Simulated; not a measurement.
# RhLi2O2, a composed functional: a self-consistent calculation at fixed positions

Program: an electronic-structure code (development build), plane waves with its own PAW datasets. The cell is a known structure type with other elements put in, then strained and with its atoms displaced. It was generated, and needn't be a real material.

## Input

Lengths are in Å, energies in eV and positions fractional. Keys for the starting density, mixing and convergence are left out.

```yaml
crystal:
  lattice:
    - [0.005355, 3.008146, -0.003029]
    - [3.788489, 0.006732, 0.02973]
    - [1.859743, 1.5122, -4.793173]
  atoms:
    - { symbol: Rh, position: [0.04564, 0.955069, 0.992721] }
    - { symbol: Li, position: [0.285748, 0.287965, 0.485369] }
    - { symbol: Li, position: [0.735926, 0.725442, 0.542551] }
    - { symbol: O, position: [0.613777, 0.158043, 0.703777] }
    - { symbol: O, position: [0.255399, 0.844337, 0.284034] }
kpoints:
  mp_grid: { grid: [4, 3, 2], shift: [0, 0, 0] }
magnetization:
  spin_polarized: false
scf:
  occupations: { method: fermi_dirac, width: 0.0448 }
hamiltonian:
  pseudopotentials: { kind: paw }
  xc:
    exchange: hjs_pbesol
    correlation: pbesol
    exx: { coeff: 0.311, omega: 0.227 }
basis:
  ecutwfc: 420
```

## Result

The hybrid ran on the mesh above. Its free energy and density were then corrected to a 6×5×4 mesh, by adding the change that a PBEsol run showed between the two meshes.

- Free energy: -7896.1785 eV per cell, -1579.2357 eV per atom (its zero depends on the PAW datasets)
- Valence electrons: 35
- k-points at the start of the run: 14
- Spin: not polarised

Electrons near each atom are the smooth valence density's integral over a sphere (radii in Å: Rh 1.40, Li 1.40, O 0.95). The spheres may overlap, only waves up to 11 Å⁻¹ are summed, and the values aren't ionic charges.

| Atom | Electrons |
|---|---|
| Rh 1 | 16.78 |
| Li 2 | 4.19 |
| Li 3 | 4.01 |
| O 4 | 5.79 |
| O 5 | 5.84 |

Long-wave Fourier components of the smooth valence density, as its integral over the cell times exp(-iG·r), in electrons:

| h k l | d, Å | Re | Im |
|---|---|---|---|
| 0 0 1 | 4.806 | 6.59 | 0.96 |
| 0 1 0 | 3.543 | 16.0 | 3.28 |
| 0 1 1 | 3.506 | 17.8 | 4.02 |
| 1 0 1 | 2.873 | 3.84 | -5.40 |
| 1 0 0 | 2.869 | 5.88 | -4.39 |
| 0 1 -1 | 2.465 | 2.44 | 2.48 |
| 0 1 2 | 2.428 | 1.74 | 2.58 |
| 0 0 2 | 2.403 | 5.25 | -0.23 |
| 1 1 1 | 2.360 | 5.17 | -3.38 |
| 1 -1 0 | 2.352 | 3.62 | -7.57 |
| 1 0 2 | 2.195 | 13.3 | 1.08 |
| 1 0 -1 | 2.191 | 14.7 | -0.05 |
| 1 1 0 | 2.125 | 7.61 | 1.67 |
| 1 -1 1 | 2.122 | 3.99 | -2.92 |

A later search on this cell and these settings reached a state 15 meV per atom lower, so the state above isn't the ground state.
